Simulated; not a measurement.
# Ru4Te8, PBE: a self-consistent calculation at fixed positions

Program: an electronic-structure code (development build), plane waves with its own PAW datasets. The cell is a slab in vacuum. It was generated, and needn't be a real material.

## Input

Lengths are in Å, energies in eV and positions fractional. Keys for the starting density, mixing and convergence are left out.

```yaml
crystal:
  lattice:
    - [6.666014, 0.0, 0.0]
    - [-0.139066, 6.662479, 0.0]
    - [0.0, 0.0, 21.70737542]
  atoms:
    - { symbol: Ru, position: [0.983782, 0.05782, 0.3739814] }
    - { symbol: Ru, position: [0.011557, 0.404075, 0.50773271] }
    - { symbol: Ru, position: [0.510925, 0.531203, 0.37254966] }
    - { symbol: Ru, position: [0.494189, 0.935138, 0.5126251] }
    - { symbol: Te, position: [0.336812, 0.912569, 0.39737804] }
    - { symbol: Te, position: [0.352293, 0.272048, 0.54807613] }
    - { symbol: Te, position: [0.611794, 0.553827, 0.48196639] }
    - { symbol: Te, position: [0.631676, 0.938083, 0.62597972] }
    - { symbol: Te, position: [0.117874, 0.396856, 0.40152768] }
    - { symbol: Te, position: [0.132975, 0.794656, 0.54028387] }
    - { symbol: Te, position: [0.888203, 0.056835, 0.48622107] }
    - { symbol: Te, position: [0.852917, 0.44169, 0.62745034] }
kpoints:
  mp_grid: { grid: [3, 3, 1], shift: [0.0, 0.0, 0.0] }
magnetization:
  spin_polarized: false
scf:
  occupations: { method: fermi_dirac }
hamiltonian:
  pseudopotentials: { kind: paw }
  xc: pbe
basis:
  ecutwfc: 420
efield:
  axis: 3
  dipole_correction: true
```

## Result

- Free energy: -79348.4111 eV per cell, -6612.3676 eV per atom (its zero depends on the PAW datasets)
- Energy extrapolated to zero smearing: -79348.2295 eV per cell
- Valence electrons: 192
- k-points at the start of the run: 5
- Spin: not polarised

Electrons near each atom are the smooth valence density's integral over a sphere (radii in Å: Ru 1.40, Te 1.40). The spheres may overlap, only waves up to 11 Å⁻¹ are summed, and the values aren't ionic charges.

| Atom | Electrons |
|---|---|
| Ru 1 | 15.13 |
| Ru 2 | 15.37 |
| Ru 3 | 14.91 |
| Ru 4 | 15.22 |
| Te 5 | 14.05 |
| Te 6 | 14.13 |
| Te 7 | 14.14 |
| Te 8 | 13.94 |
| Te 9 | 14.25 |
| Te 10 | 14.13 |
| Te 11 | 14.28 |
| Te 12 | 13.90 |

Long-wave Fourier components of the smooth valence density, as its integral over the cell times exp(-iG·r), in electrons:

| h k l | d, Å | Re | Im |
|---|---|---|---|
| 0 0 1 | 21.707 | -163 | -11.1 |
| 0 0 2 | 10.854 | 93.9 | 15.3 |
| 0 0 3 | 7.236 | -23.9 | -9.35 |
| 1 0 0 | 6.665 | 2.96 | -2.71 |
| 0 1 0 | 6.662 | 3.19 | -6.27 |
| 1 0 1 | 6.371 | -21.4 | 2.42 |
| 1 0 -1 | 6.371 | 15.5 | 7.34 |
| 0 1 1 | 6.369 | -4.67 | 6.19 |
| 0 1 -1 | 6.369 | -1.73 | 4.48 |
| 1 0 2 | 5.679 | 26.3 | -4.51 |
| 1 0 -2 | 5.679 | -20.7 | -12.7 |
| 0 1 2 | 5.678 | 5.12 | -4.91 |
| 0 1 -2 | 5.678 | 1.06 | -1.07 |
| 0 0 4 | 5.427 | -13.0 | -4.68 |

This state isn't known to be the ground state.
